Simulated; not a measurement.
# Pb2Ti2O6, r2SCAN +U: a self-consistent calculation at fixed positions

Program: an electronic-structure code (development build), plane waves with its own PAW datasets. The cell matches entry 9011191 of the Crystallography Open Database, at 1.006 times its volume per atom.

## Input

Lengths are in Å, energies in eV and positions fractional. Keys for the starting density, mixing and convergence are left out.

```yaml
crystal:
  lattice:
    - [3.90615184, 0.0, 0.0]
    - [0.0, 7.81230369, 0.0]
    - [0.0, 0.0, 4.17464343]
  atoms:
    - { symbol: Pb, position: [0.0, 0.0, 0.0] }
    - { symbol: Pb, position: [0.0, 0.5, 0.0] }
    - { symbol: Ti, position: [0.5, 0.25, 0.541] }
    - { symbol: Ti, position: [0.5, 0.75, 0.541] }
    - { symbol: O, position: [0.5, 0.25, 0.1148] }
    - { symbol: O, position: [0.5, 0.75, 0.1148] }
    - { symbol: O, position: [0.5, 0.0, 0.6208] }
    - { symbol: O, position: [0.5, 0.5, 0.6208] }
    - { symbol: O, position: [0.0, 0.25, 0.6208] }
    - { symbol: O, position: [0.0, 0.75, 0.6208] }
kpoints:
  mp_grid: { grid: [5, 3, 4], shift: [0.0, 0.0, 0.0] }
magnetization:
  spin_polarized: true
scf:
  occupations: { method: tetrahedron }
hamiltonian:
  pseudopotentials: { kind: paw }
  xc: r2scan
  hubbard:
    projectors: all-electron-ortho-atomic
    sites: [{ species: Ti, l: d, u_eff: 3.92 }]
basis:
  ecutwfc: 500
```

## Result

- Free energy: -32265.2265 eV per cell, -3226.5227 eV per atom (its zero depends on the PAW datasets)
- Valence electrons: 88
- k-points at the start of the run: 18
- Spin: collinear, with every site's spin moment under 0.01 μB

Electrons near each atom are the smooth valence density's integral over a sphere (radii in Å: Pb 1.40, Ti 1.40, O 0.95). The spheres may overlap, only waves up to 11 Å⁻¹ are summed, and the values aren't ionic charges.

| Atom | Electrons |
|---|---|
| Pb 1 | 11.83 |
| Pb 2 | 11.83 |
| Ti 3 | 11.84 |
| Ti 4 | 11.84 |
| O 5 | 5.74 |
| O 6 | 5.74 |
| O 7 | 5.77 |
| O 8 | 5.77 |
| O 9 | 5.77 |
| O 10 | 5.77 |

Long-wave Fourier components of the smooth valence density, as its integral over the cell times exp(-iG·r), in electrons:

| h k l | d, Å | Re | Im |
|---|---|---|---|
| 0 0 1 | 4.175 | -4.87 | 11.8 |
| 0 2 0 | 3.906 | -8.52 | 0.00 |
| 1 0 0 | 3.906 | -8.52 | 0.00 |
| 0 2 1 | 2.852 | 20.7 | 2.31 |
| 0 2 -1 | 2.852 | 20.7 | -2.31 |
| 1 0 1 | 2.852 | 20.7 | 2.31 |
| 1 0 -1 | 2.852 | 20.7 | -2.31 |
| 1 2 0 | 2.762 | 18.3 | 0.00 |
| 1 -2 0 | 2.762 | 18.3 | 0.00 |
| 1 2 1 | 2.304 | 16.1 | -12.1 |
| 1 2 -1 | 2.304 | 16.1 | 12.1 |
| 1 -2 1 | 2.304 | 16.1 | -12.1 |
| 1 -2 -1 | 2.304 | 16.1 | 12.1 |
| 0 0 2 | 2.087 | 19.4 | -24.4 |

This state isn't known to be the ground state.
